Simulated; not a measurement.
# F6TiW, LDA: a self-consistent calculation at fixed positions

Program: an electronic-structure code (development build), plane waves with its own PAW datasets. The cell is a known structure type with other elements put in, at an estimated volume. It was generated, and needn't be a real material.

## Input

Lengths are in Å, energies in eV and positions fractional. Keys for the starting density, mixing and convergence are left out.

```yaml
crystal:
  lattice:
    - [5.04531274, 0.0, 0.0]
    - [-2.40555839, 4.43602247, 0.0]
    - [-0.12298439, -2.93041788, 4.71035686]
  atoms:
    - { symbol: F, position: [0.5802, 0.4397, 0.7236] }
    - { symbol: F, position: [0.4198, 0.5603, 0.2764] }
    - { symbol: Ti, position: [0.5, 0.0, 0.5], spin: 1, spin_axis: [-0.85089, -0.31049, -0.42377] }
    - { symbol: F, position: [0.2685, 0.8775, 0.7277] }
    - { symbol: F, position: [0.7315, 0.1225, 0.2723] }
    - { symbol: F, position: [0.8632, 0.1258, 0.7329] }
    - { symbol: F, position: [0.1368, 0.8742, 0.2671] }
    - { symbol: W, position: [0.0, 0.0, 0.0], spin: 1, spin_axis: [-0.82049, 0.56428, 0.09156] }
kpoints:
  mp_grid: { grid: [4, 5, 4], shift: [0.0, 0.5, 0.0] }
magnetization:
  noncollinear: true
  spin_orbit: false
scf:
  occupations: { method: fermi_dirac }
hamiltonian:
  pseudopotentials: { kind: paw }
  xc: lda
basis:
  ecutwfc: 420
```

## Result

- Free energy: -17345.2305 eV per cell, -2168.1538 eV per atom (its zero depends on the PAW datasets)
- Energy extrapolated to zero smearing: -17345.1607 eV per cell
- Valence electrons: 68
- k-points at the start of the run: 42
- Spin: spinor wavefunctions
- Total spin moment of the cell: about (-1.9, 0.8, -0.1) μB

Electrons near each atom are the smooth valence density's integral over a sphere (radii in Å: F 0.96, Ti 1.40, W 1.40). The spheres may overlap, only waves up to 11 Å⁻¹ are summed, and the values aren't ionic charges. The spin moments are the program's own, under a smooth weight round each atom that overlaps its neighbours', so an atom can show some of a neighbour's spin and they needn't add up to the total.

| Atom | Electrons | Spin moment (x, y, z), μB |
|---|---|---|
| F 1 | 6.73 | -0.04, 0.02, 0.00 |
| F 2 | 6.73 | -0.04, 0.02, 0.00 |
| Ti 3 | 13.02 | 0.28, -0.12, 0.01 |
| F 4 | 6.74 | -0.08, 0.03, 0.00 |
| F 5 | 6.74 | -0.08, 0.03, 0.00 |
| F 6 | 6.75 | -0.10, 0.04, 0.00 |
| F 7 | 6.75 | -0.10, 0.04, 0.00 |
| W 8 | 12.26 | -1.39, 0.61, -0.04 |

Long-wave Fourier components of the smooth valence density, as its integral over the cell times exp(-iG·r), in electrons:

| h k l | d, Å | Re | Im |
|---|---|---|---|
| 0 0 1 | 4.710 | -4.23 | 0.00 |
| 0 1 -1 | 4.225 | -4.20 | 0.00 |
| 1 0 0 | 4.225 | -3.39 | 0.00 |
| 1 -1 0 | 4.158 | -1.92 | 0.00 |
| 0 1 0 | 3.767 | 23.1 | 0.00 |
| 1 0 -1 | 3.766 | 21.2 | 0.00 |
| 1 -1 1 | 3.677 | 21.8 | 0.00 |
| 0 1 -2 | 2.756 | 9.03 | 0.00 |
| 1 0 1 | 2.756 | 11.8 | 0.00 |
| 1 -1 -1 | 2.754 | 9.36 | 0.00 |
| 1 1 -1 | 2.581 | 0.70 | 0.00 |
| 1 -2 1 | 2.522 | -1.40 | 0.00 |
| 2 -1 0 | 2.522 | -2.72 | 0.00 |
| 0 1 1 | 2.390 | 3.00 | 0.00 |

This state isn't known to be the ground state.
